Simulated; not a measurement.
# Sr2GaTaO5, r2SCAN: a self-consistent calculation at fixed positions

Program: an electronic-structure code (development build), plane waves with its own PAW datasets. The cell is a crystal's, with a point defect. It was generated, and needn't be a real material.

## Input

Lengths are in Å, energies in eV and positions fractional. Keys for the starting density, mixing and convergence are left out.

```yaml
crystal:
  lattice:
    - [-0.003979, 5.591043, 0.004584]
    - [5.580016, -0.003979, -0.004928]
    - [2.791507, 2.790286, -3.959002]
  atoms:
    - { symbol: Sr, position: [0.762083, 0.232152, 0.490988] }
    - { symbol: Sr, position: [0.252127, 0.76757, 0.504452] }
    - { symbol: Ga, position: [0.99409, 0.991861, 0.996447] }
    - { symbol: Ta, position: [0.512527, 0.471707, 0.005077] }
    - { symbol: O, position: [0.287103, 0.270971, 0.474815] }
    - { symbol: O, position: [0.725231, 0.764852, 0.526146] }
    - { symbol: O, position: [0.227457, 0.291948, 0.979403] }
    - { symbol: O, position: [0.273096, 0.74511, 0.006472] }
    - { symbol: O, position: [0.72541, 0.234811, 0.029367] }
kpoints:
  mp_grid: { grid: [4, 4, 5], shift: [0.5, 0.0, 0.0] }
magnetization:
  spin_polarized: false
scf:
  occupations: { method: fermi_dirac }
  lower_state_search: "off"
hamiltonian:
  pseudopotentials: { kind: paw }
  xc: r2scan
basis:
  ecutwfc: 500
```

## Result

- Free energy: -23698.0267 eV per cell, -2633.1141 eV per atom (its zero depends on the PAW datasets)
- Energy extrapolated to zero smearing: -23698.0266 eV per cell
- Valence electrons: 76
- k-points at the start of the run: 40
- Spin: not polarised

Electrons near each atom are the smooth valence density's integral over a sphere (radii in Å: Sr 1.40, Ga 1.40, Ta 1.40, O 0.95). The spheres may overlap, only waves up to 11 Å⁻¹ are summed, and the values aren't ionic charges.

| Atom | Electrons |
|---|---|
| Sr 1 | 8.06 |
| Sr 2 | 8.05 |
| Ga 3 | 12.28 |
| Ta 4 | 12.41 |
| O 5 | 5.83 |
| O 6 | 5.80 |
| O 7 | 5.78 |
| O 8 | 5.75 |
| O 9 | 5.91 |

Long-wave Fourier components of the smooth valence density, as its integral over the cell times exp(-iG·r), in electrons:

| h k l | d, Å | Re | Im |
|---|---|---|---|
| 1 0 0 | 4.571 | -0.93 | -4.11 |
| 0 1 1 | 4.565 | -3.15 | -5.46 |
| 1 0 1 | 4.564 | 2.75 | -3.46 |
| 0 1 0 | 4.557 | 1.94 | -5.94 |
| 0 0 1 | 3.959 | 11.7 | -0.67 |
| 1 -1 0 | 3.952 | 11.0 | 1.69 |
| 1 1 1 | 3.947 | 21.5 | 0.06 |
| 1 -1 -1 | 2.800 | 10.4 | -2.13 |
| 2 0 1 | 2.796 | 18.8 | -2.35 |
| 1 1 2 | 2.795 | 18.5 | 0.75 |
| 1 1 0 | 2.795 | 18.7 | 3.55 |
| 1 -1 1 | 2.794 | 9.43 | 1.19 |
| 0 2 1 | 2.790 | 17.9 | 2.89 |
| 1 0 -1 | 2.388 | 3.75 | -3.56 |

This state isn't known to be the ground state.
